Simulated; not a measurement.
# CrRb2F6, a composed functional +U: a self-consistent calculation at fixed positions

Program: an electronic-structure code (development build), plane waves with its own PAW datasets. The cell is a slab in vacuum. It was generated, and needn't be a real material.

## Input

Lengths are in Å, energies in eV and positions fractional. Keys for the starting density, mixing and convergence are left out.

```yaml
crystal:
  lattice:
    - [6.058618, 0.0, 0.0]
    - [3.155334, 5.246965, 0.0]
    - [0.0, 0.0, 19.40132692]
  atoms:
    - { symbol: Cr, position: [0.180808, 0.149997, 0.50435806], spin: 3.0 }
    - { symbol: Rb, position: [0.478293, 0.475633, 0.56188564], spin: 0.0 }
    - { symbol: Rb, position: [0.832753, 0.825128, 0.43811436], spin: 0.0 }
    - { symbol: F, position: [0.448568, 0.999205, 0.55634776], spin: 0.0 }
    - { symbol: F, position: [0.304889, 0.28856, 0.45439435], spin: 0.0 }
    - { symbol: F, position: [0.898238, 0.293803, 0.45203292], spin: 0.0 }
    - { symbol: F, position: [0.040615, 0.004127, 0.55967191], spin: 0.0 }
    - { symbol: F, position: [0.045475, 0.407193, 0.55869406], spin: 0.0 }
    - { symbol: F, position: [0.307059, 0.886809, 0.44670947], spin: 0.0 }
kpoints:
  mp_grid: { grid: [4, 4, 1], shift: [0.5, 0.5, 0.0] }
magnetization:
  spin_polarized: true
scf:
  occupations: { method: fermi_dirac }
  lower_state_search: "off"
hamiltonian:
  pseudopotentials: { kind: paw }
  xc:
    exchange: { pbe: { weight: 1.0, kappa: 1.247, mu: 0.2656 } }
    correlation: { pbesol: 1.0 }
  hubbard:
    projectors: all-electron-ortho-atomic
    sites: [{ species: Cr, l: d, u_eff: 2.99 }]
efield:
  axis: 3
  dipole_correction: true
basis:
  ecutwfc: 420
```

## Result

- Free energy: -14916.0368 eV per cell, -1657.3374 eV per atom (its zero depends on the PAW datasets)
- Energy extrapolated to zero smearing: -14916.0365 eV per cell
- Valence electrons: 74
- k-points at the start of the run: 8
- Spin: collinear
- Total spin moment of the cell: about 2.0 μB

Electrons near each atom are the smooth valence density's integral over a sphere (radii in Å: Cr 1.40, Rb 1.40, F 0.96). The spheres may overlap, only waves up to 11 Å⁻¹ are summed, and the values aren't ionic charges. The spin moments are the program's own, from other spheres that don't overlap.

| Atom | Electrons | Spin moment, μB |
|---|---|---|
| Cr 1 | 16.57 | 1.49 |
| Rb 2 | 7.45 | 0.00 |
| Rb 3 | 7.44 | 0.00 |
| F 4 | 6.79 | 0.01 |
| F 5 | 6.82 | 0.03 |
| F 6 | 6.76 | 0.01 |
| F 7 | 6.74 | 0.01 |
| F 8 | 6.79 | 0.01 |
| F 9 | 6.76 | 0.01 |

Eigenvalues of the Hubbard occupation matrices (spin up; spin down):

- Cr 1 3d: 0.27 0.34 0.35 0.97 0.97; 0.16 0.16 0.20 0.30 0.30

Long-wave Fourier components of the smooth valence density, as the integral over the cell of the density times exp(-iG·r), in electrons:

| h k l | d, Å | Re | Im |
|---|---|---|---|
| 0 0 1 | 19.401 | -69.5 | 1.56 |
| 0 0 2 | 9.701 | 57.1 | -2.64 |
| 0 0 3 | 6.467 | -39.4 | 2.91 |
| 1 1 0 | 5.301 | -9.92 | -17.4 |
| 0 1 0 | 5.247 | 12.7 | -16.7 |
| 1 0 0 | 5.192 | 8.87 | -19.7 |
| 1 1 1 | 5.114 | 10.6 | 18.5 |
| 1 1 -1 | 5.114 | 8.84 | 15.4 |
| 0 1 1 | 5.065 | -10.3 | 15.2 |
| 0 1 -1 | 5.065 | -14.1 | 17.7 |
| 1 0 1 | 5.016 | -6.45 | 18.0 |
| 1 0 -1 | 5.016 | -10.7 | 20.4 |
| 0 0 4 | 4.850 | 19.9 | -2.28 |
| 1 1 2 | 4.652 | -10.5 | -18.3 |

This state isn't known to be the ground state.
